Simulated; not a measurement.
# Au2Ag2Te8, PBE: a self-consistent calculation at fixed positions

Program: an electronic-structure code (development build), plane waves with its own PAW datasets. The cell is strained, with displaced atoms. It was generated, and needn't be a real material.

## Input

Lengths are in Å, energies in eV and positions fractional. Keys for the starting density, mixing and convergence are left out.

```yaml
crystal:
  lattice:
    - [-3.038643, 0.087126, 8.181763]
    - [0.015082, 4.568768, 0.052519]
    - [-8.952754, -0.030144, -0.042319]
  atoms:
    - { symbol: Au, position: [0.997503, 0.993483, 0.00055] }
    - { symbol: Au, position: [0.499748, 0.998915, 0.48906] }
    - { symbol: Ag, position: [0.249054, 0.53763, 0.244843] }
    - { symbol: Ag, position: [0.76453, 0.472519, 0.750336] }
    - { symbol: Te, position: [0.00815, 0.030401, 0.699238] }
    - { symbol: Te, position: [0.493335, 0.032761, 0.803822] }
    - { symbol: Te, position: [0.005236, 0.971348, 0.300322] }
    - { symbol: Te, position: [0.513447, 0.963989, 0.198751] }
    - { symbol: Te, position: [0.238157, 0.421612, 0.946128] }
    - { symbol: Te, position: [0.273049, 0.391917, 0.532141] }
    - { symbol: Te, position: [0.770632, 0.597869, 0.046044] }
    - { symbol: Te, position: [0.735825, 0.583161, 0.457555] }
kpoints:
  mp_grid: { grid: [3, 4, 2], shift: [0.5, 0.5, 0.5] }
magnetization:
  spin_polarized: false
scf:
  occupations: { method: fermi_dirac }
  lower_state_search: "off"
hamiltonian:
  pseudopotentials: { kind: paw }
  xc: pbe
basis:
  ecutwfc: 420
```

## Result

- Free energy: -97319.7909 eV per cell, -8109.9826 eV per atom (its zero depends on the PAW datasets)
- Energy extrapolated to zero smearing: -97319.7588 eV per cell
- Valence electrons: 204
- k-points at the start of the run: 12
- Spin: not polarised

Electrons near each atom are the smooth valence density's integral over a sphere (radii in Å: Au 1.40, Ag 1.40, Te 1.40). The spheres may overlap, only waves up to 11 Å⁻¹ are summed, and the values aren't ionic charges.

| Atom | Electrons |
|---|---|
| Au 1 | 17.91 |
| Au 2 | 17.97 |
| Ag 3 | 18.07 |
| Ag 4 | 18.05 |
| Te 5 | 14.06 |
| Te 6 | 14.03 |
| Te 7 | 14.03 |
| Te 8 | 14.12 |
| Te 9 | 14.06 |
| Te 10 | 14.12 |
| Te 11 | 14.13 |
| Te 12 | 14.04 |

Long-wave Fourier components of the smooth valence density, as its integral over the cell times exp(-iG·r), in electrons:

| h k l | d, Å | Re | Im |
|---|---|---|---|
| 0 0 1 | 8.407 | 0.38 | -1.59 |
| 1 0 0 | 8.194 | 1.34 | -0.42 |
| 1 0 1 | 7.244 | 4.76 | 2.96 |
| 1 0 -1 | 5.062 | 37.4 | -1.68 |
| 0 1 0 | 4.568 | 6.65 | 1.51 |
| 1 0 2 | 4.405 | 0.72 | -2.04 |
| 2 0 1 | 4.313 | -5.09 | 0.08 |
| 0 0 2 | 4.203 | 1.03 | 3.52 |
| 2 0 0 | 4.097 | -0.21 | 2.65 |
| 0 1 -1 | 4.038 | -21.9 | 4.58 |
| 1 1 0 | 4.030 | -20.2 | 0.23 |
| 0 1 1 | 3.990 | 20.9 | 2.31 |
| 1 -1 0 | 3.951 | 17.8 | -1.59 |
| 1 1 1 | 3.878 | 30.7 | 2.08 |

This state isn't known to be the ground state.
